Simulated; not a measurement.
# Mn2Ru4K4, PBE: a self-consistent calculation at fixed positions

Program: an electronic-structure code (development build), plane waves with its own PAW datasets. The cell is a known structure type with other elements put in, at an estimated volume. It was generated, and needn't be a real material.

## Input

Lengths are in Å, energies in eV and positions fractional. Keys for the starting density, mixing and convergence are left out.

```yaml
crystal:
  lattice:
    - [0.0, 0.0, 5.919254]
    - [6.640601, 0.0, 0.0]
    - [3.3203, 6.052411, -2.959627]
  atoms:
    - { symbol: Mn, position: [0.25, 0.0, 0.0] }
    - { symbol: Mn, position: [0.75, 0.0, 0.0] }
    - { symbol: Ru, position: [0.8965, 0.2988, 0.793] }
    - { symbol: Ru, position: [0.1035, 0.7012, 0.207] }
    - { symbol: Ru, position: [0.6035, 0.0918, 0.207] }
    - { symbol: Ru, position: [0.3965, 0.9082, 0.793] }
    - { symbol: K, position: [0.1478, 0.1972, 0.2956] }
    - { symbol: K, position: [0.8522, 0.8028, 0.7044] }
    - { symbol: K, position: [0.3522, 0.4928, 0.7044] }
    - { symbol: K, position: [0.6478, 0.5072, 0.2956] }
kpoints:
  mp_grid: { grid: [4, 3, 3], shift: [0.0, 0.0, 0.5] }
magnetization:
  spin_polarized: false
scf:
  occupations: { method: gaussian, width: 0.0138 }
  lower_state_search: "off"
hamiltonian:
  pseudopotentials: { kind: paw }
  xc: pbe
basis:
  ecutwfc: 420
```

## Result

- Free energy: -37450.8508 eV per cell, -3745.0851 eV per atom (its zero depends on the PAW datasets)
- Energy extrapolated to zero smearing: -37450.8493 eV per cell
- Valence electrons: 130
- k-points at the start of the run: 14
- Spin: not polarised

Electrons near each atom are the smooth valence density's integral over a sphere (radii in Å: Mn 1.40, Ru 1.40, K 1.40). The spheres may overlap, only waves up to 11 Å⁻¹ are summed, and the values aren't ionic charges.

| Atom | Electrons |
|---|---|
| Mn 1 | 14.97 |
| Mn 2 | 14.97 |
| Ru 3 | 15.10 |
| Ru 4 | 15.10 |
| Ru 5 | 15.10 |
| Ru 6 | 15.10 |
| K 7 | 7.95 |
| K 8 | 7.95 |
| K 9 | 7.95 |
| K 10 | 7.95 |

Long-wave Fourier components of the smooth valence density, as its integral over the cell times exp(-iG·r), in electrons:

| h k l | d, Å | Re | Im |
|---|---|---|---|
| 0 0 1 | 6.052 | 33.8 | 0.00 |
| 0 1 1 | 5.822 | 31.9 | 0.00 |
| 0 1 0 | 5.822 | 31.9 | 0.00 |
| 1 1 1 | 3.569 | 21.8 | 0.00 |
| 1 -1 -2 | 3.569 | 21.8 | 0.00 |
| 1 1 -1 | 3.569 | -21.8 | 0.00 |
| 1 -1 0 | 3.569 | -21.8 | 0.00 |
| 0 1 -1 | 3.448 | 28.4 | 0.00 |
| 0 1 2 | 3.448 | 28.4 | 0.00 |
| 0 2 1 | 3.320 | -18.4 | 0.00 |
| 0 0 2 | 3.026 | -29.3 | 0.00 |
| 2 0 -1 | 2.960 | 37.7 | 0.00 |
| 0 2 2 | 2.911 | 14.1 | 0.00 |
| 0 2 0 | 2.911 | 14.1 | 0.00 |

This state isn't known to be the ground state.
